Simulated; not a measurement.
# Mg4Pd4Eu4, r2SCAN: a self-consistent calculation at fixed positions

Program: an electronic-structure code (development build), plane waves with its own PAW datasets. The cell matches entry 1536950 of the Crystallography Open Database, at 0.999 times its volume per atom.

## Input

Lengths are in Å, energies in eV and positions fractional. Keys for the starting density, mixing and convergence are left out.

```yaml
crystal:
  lattice:
    - [7.536178, 0.0, 0.0]
    - [0.0, 4.401344, 0.0]
    - [0.0, 0.0, 8.660032]
  atoms:
    - { symbol: Mg, position: [0.1368, 0.25, 0.0623] }
    - { symbol: Mg, position: [0.3632, 0.75, 0.5623] }
    - { symbol: Mg, position: [0.6368, 0.25, 0.4377] }
    - { symbol: Mg, position: [0.8632, 0.75, 0.9377] }
    - { symbol: Pd, position: [0.2748, 0.25, 0.37819] }
    - { symbol: Pd, position: [0.2252, 0.75, 0.87819] }
    - { symbol: Pd, position: [0.7748, 0.25, 0.12181] }
    - { symbol: Pd, position: [0.7252, 0.75, 0.62181] }
    - { symbol: Eu, position: [0.0298, 0.25, 0.67711] }
    - { symbol: Eu, position: [0.4702, 0.75, 0.17711] }
    - { symbol: Eu, position: [0.5298, 0.25, 0.82289] }
    - { symbol: Eu, position: [0.9702, 0.75, 0.32289] }
kpoints:
  mp_grid: { grid: [3, 4, 2], shift: [0.5, 0.5, 0.5] }
magnetization:
  spin_polarized: false
scf:
  occupations: { method: fermi_dirac }
  lower_state_search: standard
hamiltonian:
  pseudopotentials: { kind: paw }
  xc: r2scan
basis:
  ecutwfc: 500
```

## Result

- Free energy: -70747.1512 eV per cell, -5895.5959 eV per atom (its zero depends on the PAW datasets)
- Energy extrapolated to zero smearing: -70746.8424 eV per cell
- Valence electrons: 180
- k-points at the start of the run: 12 (the crystal's symmetry wasn't imposed)
- Spin: not polarised

Electrons near each atom are the smooth valence density's integral over a sphere (radii in Å: Mg 1.40, Pd 1.40, Eu 1.40). The spheres may overlap, only waves up to 11 Å⁻¹ are summed, and the values aren't ionic charges.

| Atom | Electrons |
|---|---|
| Mg 1 | 8.98 |
| Mg 2 | 8.98 |
| Mg 3 | 8.98 |
| Mg 4 | 8.98 |
| Pd 5 | 17.30 |
| Pd 6 | 17.30 |
| Pd 7 | 17.30 |
| Pd 8 | 17.30 |
| Eu 9 | 14.66 |
| Eu 10 | 14.66 |
| Eu 11 | 14.66 |
| Eu 12 | 14.66 |

Long-wave Fourier components of the smooth valence density, as its integral over the cell times exp(-iG·r), in electrons:

| h k l | d, Å | Re | Im |
|---|---|---|---|
| 1 0 1 | 5.685 | 4.11 | 0.00 |
| 1 0 -1 | 5.685 | 4.11 | 0.00 |
| 0 0 2 | 4.330 | -4.72 | 0.00 |
| 0 1 1 | 3.924 | -8.65 | 0.00 |
| 0 1 -1 | 3.924 | 8.65 | 0.00 |
| 2 0 0 | 3.768 | -14.1 | 0.00 |
| 1 0 2 | 3.754 | 30.3 | 0.00 |
| 1 0 -2 | 3.754 | -30.3 | 0.00 |
| 1 1 1 | 3.480 | 19.4 | 0.00 |
| 1 1 -1 | 3.480 | 19.4 | 0.00 |
| 1 -1 1 | 3.480 | -19.4 | 0.00 |
| 1 -1 -1 | 3.480 | -19.4 | 0.00 |
| 2 0 1 | 3.455 | 13.7 | 0.00 |
| 2 0 -1 | 3.455 | -13.7 | 0.00 |

This state isn't known to be the ground state.
